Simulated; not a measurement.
# F6CuCs2, a composed functional: a self-consistent calculation at fixed positions

Program: an electronic-structure code (development build), plane waves with its own PAW datasets. The cell is a crystal's, with a point defect. It was generated, and needn't be a real material.

## Input

Lengths are in Å, energies in eV and positions fractional. Keys for the starting density, mixing and convergence are left out.

```yaml
crystal:
  lattice:
    - [-2.935492, 3.103889, 4.617536]
    - [2.979331, -3.233719, 4.740422]
    - [2.956141, 3.254368, -4.709402]
  atoms:
    - { symbol: F, position: [0.220086, 0.181543, 0.991957] }
    - { symbol: F, position: [0.787755, 0.81505, 0.002505] }
    - { symbol: Cu, position: [0.15052, 0.161707, 0.339312] }
    - { symbol: F, position: [0.226387, 0.847106, 0.063893] }
    - { symbol: F, position: [0.784863, 0.775097, 0.586127] }
    - { symbol: F, position: [0.856445, 0.19935, 0.05909] }
    - { symbol: Cs, position: [0.736243, 0.21811, 0.50653] }
    - { symbol: Cs, position: [0.20653, 0.729231, 0.440143] }
    - { symbol: F, position: [0.998297, 0.975526, 0.000815] }
kpoints:
  mp_grid: { grid: [4, 4, 4], shift: [0.0, 0.0, 0.5] }
magnetization:
  spin_polarized: false
scf:
  occupations: { method: fermi_dirac }
  lower_state_search: "off"
hamiltonian:
  pseudopotentials: { kind: paw }
  xc:
    exchange: { pbe: { weight: 1.0, kappa: 0.67, mu: 0.1394 } }
    correlation: lda
basis:
  ecutwfc: 420
```

## Result

- Free energy: -22771.9448 eV per cell, -2530.2161 eV per atom (its zero depends on the PAW datasets)
- Energy extrapolated to zero smearing: -22771.7934 eV per cell
- Valence electrons: 79
- k-points at the start of the run: 32
- Spin: not polarised

Electrons near each atom are the smooth valence density's integral over a sphere (radii in Å: F 0.96, Cu 1.40, Cs 1.40). The spheres may overlap, only waves up to 11 Å⁻¹ are summed, and the values aren't ionic charges.

| Atom | Electrons |
|---|---|
| F 1 | 6.64 |
| F 2 | 6.68 |
| Cu 3 | 20.38 |
| F 4 | 6.67 |
| F 5 | 6.59 |
| F 6 | 6.67 |
| Cs 7 | 6.71 |
| Cs 8 | 6.70 |
| F 9 | 7.09 |

Long-wave Fourier components of the smooth valence density, as its integral over the cell times exp(-iG·r), in electrons:

| h k l | d, Å | Re | Im |
|---|---|---|---|
| 0 1 -1 | 5.328 | 23.8 | 11.3 |
| 1 0 0 | 5.189 | 26.5 | -8.39 |
| 0 1 0 | 5.035 | 27.5 | -7.54 |
| 1 0 -1 | 4.989 | 23.5 | 9.90 |
| 1 1 -1 | 4.677 | 19.8 | 3.05 |
| 0 0 1 | 4.353 | 6.38 | -16.9 |
| 1 -1 0 | 4.323 | 22.9 | 0.18 |
| 0 2 -1 | 3.218 | 17.1 | 4.78 |
| 1 1 -2 | 3.206 | -1.90 | 13.0 |
| 1 -1 1 | 3.178 | 4.68 | -6.30 |
| 1 1 0 | 3.168 | 1.64 | -12.9 |
| 2 0 -1 | 3.134 | 13.7 | 7.12 |
| 1 -1 -1 | 2.968 | 1.66 | 5.27 |
| 1 2 -2 | 2.832 | 9.40 | 12.4 |

This state isn't known to be the ground state.
